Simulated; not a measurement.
# CeBeH3, PBE: a self-consistent calculation at fixed positions

Program: an electronic-structure code (development build), plane waves with its own PAW datasets. The cell is a known structure type with other elements put in, then strained and with its atoms displaced. It was generated, and needn't be a real material.

## Input

Lengths are in Å, energies in eV and positions fractional. Keys for the starting density, mixing and convergence are left out.

```yaml
crystal:
  lattice:
    - [3.40445, -0.031479, -0.063441]
    - [-0.031479, 3.476202, -0.07965]
    - [-0.063441, -0.07965, 3.335805]
  atoms:
    - { symbol: Ce, position: [0.513941, 0.478033, 0.496643] }
    - { symbol: Be, position: [0.994957, 0.01908, 0.960711] }
    - { symbol: H, position: [0.034478, 0.00621, 0.474679] }
    - { symbol: H, position: [0.485639, 0.956752, 0.989672] }
    - { symbol: H, position: [0.002801, 0.530827, 0.013035] }
kpoints:
  mp_grid: { grid: [5, 5, 5], shift: [0.5, 0.5, 0.0] }
magnetization:
  spin_polarized: false
scf:
  occupations: { method: fermi_dirac }
  lower_state_search: "off"
hamiltonian:
  pseudopotentials: { kind: paw }
  xc: pbe
basis:
  ecutwfc: 420
```

## Result

- Free energy: -6716.3263 eV per cell, -1343.2653 eV per atom (its zero depends on the PAW datasets)
- Energy extrapolated to zero smearing: -6716.2530 eV per cell
- Valence electrons: 17
- k-points at the start of the run: 63
- Spin: not polarised

Electrons near each atom are the smooth valence density's integral over a sphere (radii in Å: Ce 1.40, Be 1.31, H 0.66). The spheres may overlap, only waves up to 11 Å⁻¹ are summed, and the values aren't ionic charges.

| Atom | Electrons |
|---|---|
| Ce 1 | 9.65 |
| Be 2 | 2.39 |
| H 3 | 0.70 |
| H 4 | 0.69 |
| H 5 | 0.69 |

Long-wave Fourier components of the smooth valence density, as its integral over the cell times exp(-iG·r), in electrons:

| h k l | d, Å | Re | Im |
|---|---|---|---|
| 0 1 0 | 3.473 | -4.17 | -0.61 |
| 1 0 0 | 3.402 | -4.05 | 0.29 |
| 0 0 1 | 3.331 | -3.95 | -0.03 |
| 0 1 -1 | 2.463 | 2.73 | 0.53 |
| 1 -1 0 | 2.454 | 2.66 | -0.72 |
| 1 0 -1 | 2.427 | 2.66 | -0.15 |
| 1 1 0 | 2.407 | 2.57 | -0.12 |
| 0 1 1 | 2.349 | 2.29 | 0.74 |
| 1 0 1 | 2.336 | 2.28 | -0.21 |
| 1 1 -1 | 2.009 | -2.71 | 0.04 |
| 1 -1 1 | 1.982 | -2.66 | 0.32 |
| 1 -1 -1 | 1.971 | -2.55 | 0.46 |
| 1 1 1 | 1.898 | -2.35 | -0.09 |
| 0 2 0 | 1.736 | 1.46 | 0.19 |

This state isn't known to be the ground state.
